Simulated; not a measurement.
# FeAs, PBE with spin-orbit coupling: a self-consistent calculation at fixed positions

Program: an electronic-structure code (development build), plane waves with its own PAW datasets. The cell is a known structure type with other elements put in, at an estimated volume. It was generated, and needn't be a real material.

## Input

Lengths are in Å, energies in eV and positions fractional. Keys for the starting density, mixing and convergence are left out.

```yaml
crystal:
  lattice:
    - [0.0, 2.715024, 2.715024]
    - [2.715024, 0.0, 2.715024]
    - [2.715024, 2.715024, 0.0]
  atoms:
    - { symbol: Fe, position: [0.0, 0.0, 0.0], spin: 4, spin_axis: [0.70711, 0.70711, 0.0] }
    - { symbol: As, position: [0.25, 0.25, 0.25] }
kpoints:
  mp_grid: { grid: [6, 6, 6], shift: [0.0, 0.0, 0.0] }
magnetization:
  noncollinear: true
  spin_orbit: true
scf:
  occupations: { method: fermi_dirac, width: 0.0333 }
hamiltonian:
  pseudopotentials: { kind: paw_fr }
  xc: pbe
basis:
  ecutwfc: 420
```

## Result

- Free energy: -9336.1811 eV per cell, -4668.0906 eV per atom (its zero depends on the PAW datasets)
- Energy extrapolated to zero smearing: -9336.1730 eV per cell
- Valence electrons: 31
- k-points at the start of the run: 75
- Spin: spinor wavefunctions
- Total spin moment of the cell: about (1.3, 1.3, 0.0) μB

Electrons near each atom are the smooth valence density's integral over a sphere (radii in Å: Fe 1.40, As 1.40). The spheres may overlap, only waves up to 11 Å⁻¹ are summed, and the values aren't ionic charges. The spin moments are the program's own, under a smooth weight round each atom that overlaps its neighbours', so an atom can show some of a neighbour's spin and they needn't add up to the total.

| Atom | Electrons | Spin moment (x, y, z), μB |
|---|---|---|
| Fe 1 | 15.70 | 1.26, 1.26, 0.00 |
| As 2 | 14.27 | -0.04, -0.04, 0.00 |

Long-wave Fourier components of the smooth valence density, as the integral over the cell of the density times exp(-iG·r), in electrons:

| h k l | d, Å | Re | Im |
|---|---|---|---|
| 0 0 1 | 3.135 | 11.7 | -10.3 |
| 0 1 0 | 3.135 | 11.7 | -10.3 |
| 1 0 0 | 3.135 | 11.7 | -10.3 |
| 1 1 1 | 3.135 | 11.7 | 10.3 |
| 0 1 1 | 2.715 | 1.38 | 0.00 |
| 1 0 1 | 2.715 | 1.38 | 0.00 |
| 1 1 0 | 2.715 | 1.38 | 0.00 |
| 0 1 -1 | 1.920 | 14.9 | 0.00 |
| 1 0 -1 | 1.920 | 14.9 | 0.00 |
| 1 1 2 | 1.920 | 14.9 | 0.00 |
| 1 -1 0 | 1.920 | 14.9 | 0.00 |
| 1 2 1 | 1.920 | 14.9 | 0.00 |
| 2 1 1 | 1.920 | 14.9 | 0.00 |
| 0 1 2 | 1.637 | 6.70 | 5.64 |

This state isn't known to be the ground state.
